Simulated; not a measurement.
# F12Sb2Ni, PBEsol: a self-consistent calculation at fixed positions

Program: an electronic-structure code (development build), plane waves with its own PAW datasets. The cell is a known structure type with other elements put in, at an estimated volume. It was generated, and needn't be a real material.

## Input

Lengths are in Å, energies in eV and positions fractional. Keys for the starting density, mixing and convergence are left out.

```yaml
crystal:
  lattice:
    - [5.157275, 0.0, 0.0]
    - [2.551032, 4.908843, 0.0]
    - [0.128269, 2.687366, 8.436387]
  atoms:
    - { symbol: F, position: [0.958, 0.2364, 0.5706] }
    - { symbol: F, position: [0.042, 0.7636, 0.4294] }
    - { symbol: F, position: [0.975, 0.2397, 0.8626] }
    - { symbol: F, position: [0.025, 0.7603, 0.1374] }
    - { symbol: Sb, position: [0.23136, 0.99248, 0.76257] }
    - { symbol: Sb, position: [0.76864, 0.00752, 0.23743] }
    - { symbol: F, position: [0.519, 0.7717, 0.9325] }
    - { symbol: F, position: [0.481, 0.2283, 0.0675] }
    - { symbol: Ni, position: [0.5, 0.5, 0.5] }
    - { symbol: F, position: [0.4715, 0.7789, 0.631] }
    - { symbol: F, position: [0.5285, 0.2211, 0.369] }
    - { symbol: F, position: [0.05, 0.7649, 0.7903] }
    - { symbol: F, position: [0.95, 0.2351, 0.2097] }
    - { symbol: F, position: [0.4104, 0.232, 0.6904] }
    - { symbol: F, position: [0.5896, 0.768, 0.3096] }
kpoints:
  mp_grid: { grid: [4, 4, 2], shift: [0.5, 0.5, 0.0] }
magnetization:
  spin_polarized: false
scf:
  occupations: { method: cold, width: 0.1608 }
  lower_state_search: "off"
hamiltonian:
  pseudopotentials: { kind: paw }
  xc: pbesol
basis:
  ecutwfc: 420
```

## Result

- Free energy: -28223.0195 eV per cell, -1881.5346 eV per atom (its zero depends on the PAW datasets)
- Energy extrapolated to zero smearing: -28222.9967 eV per cell
- Valence electrons: 132
- k-points at the start of the run: 16
- Spin: not polarised

Electrons near each atom are the smooth valence density's integral over a sphere (radii in Å: F 0.96, Sb 1.40, Ni 1.38). The spheres may overlap, only waves up to 11 Å⁻¹ are summed, and the values aren't ionic charges.

| Atom | Electrons |
|---|---|
| F 1 | 6.73 |
| F 2 | 6.73 |
| F 3 | 6.74 |
| F 4 | 6.74 |
| Sb 5 | 14.59 |
| Sb 6 | 14.59 |
| F 7 | 6.74 |
| F 8 | 6.74 |
| Ni 9 | 17.03 |
| F 10 | 6.73 |
| F 11 | 6.73 |
| F 12 | 6.73 |
| F 13 | 6.73 |
| F 14 | 6.73 |
| F 15 | 6.73 |

Long-wave Fourier components of the smooth valence density, as its integral over the cell times exp(-iG·r), in electrons:

| h k l | d, Å | Re | Im |
|---|---|---|---|
| 0 0 1 | 8.436 | -16.6 | 0.00 |
| 0 1 1 | 4.747 | 15.7 | 0.00 |
| 0 1 0 | 4.677 | 15.5 | 0.00 |
| 1 0 0 | 4.536 | -11.6 | 0.00 |
| 1 1 0 | 4.496 | 19.9 | 0.00 |
| 1 1 1 | 4.262 | 13.6 | 0.00 |
| 1 0 -1 | 4.236 | -12.9 | 0.00 |
| 0 0 2 | 4.218 | -12.8 | 0.00 |
| 1 0 1 | 3.792 | 43.4 | 0.00 |
| 0 1 2 | 3.749 | -43.4 | 0.00 |
| 1 1 -1 | 3.727 | -42.5 | 0.00 |
| 0 1 -1 | 3.648 | 16.1 | 0.00 |
| 1 1 2 | 3.357 | 15.9 | 0.00 |
| 1 0 -2 | 3.315 | -18.0 | 0.00 |

This state isn't known to be the ground state.
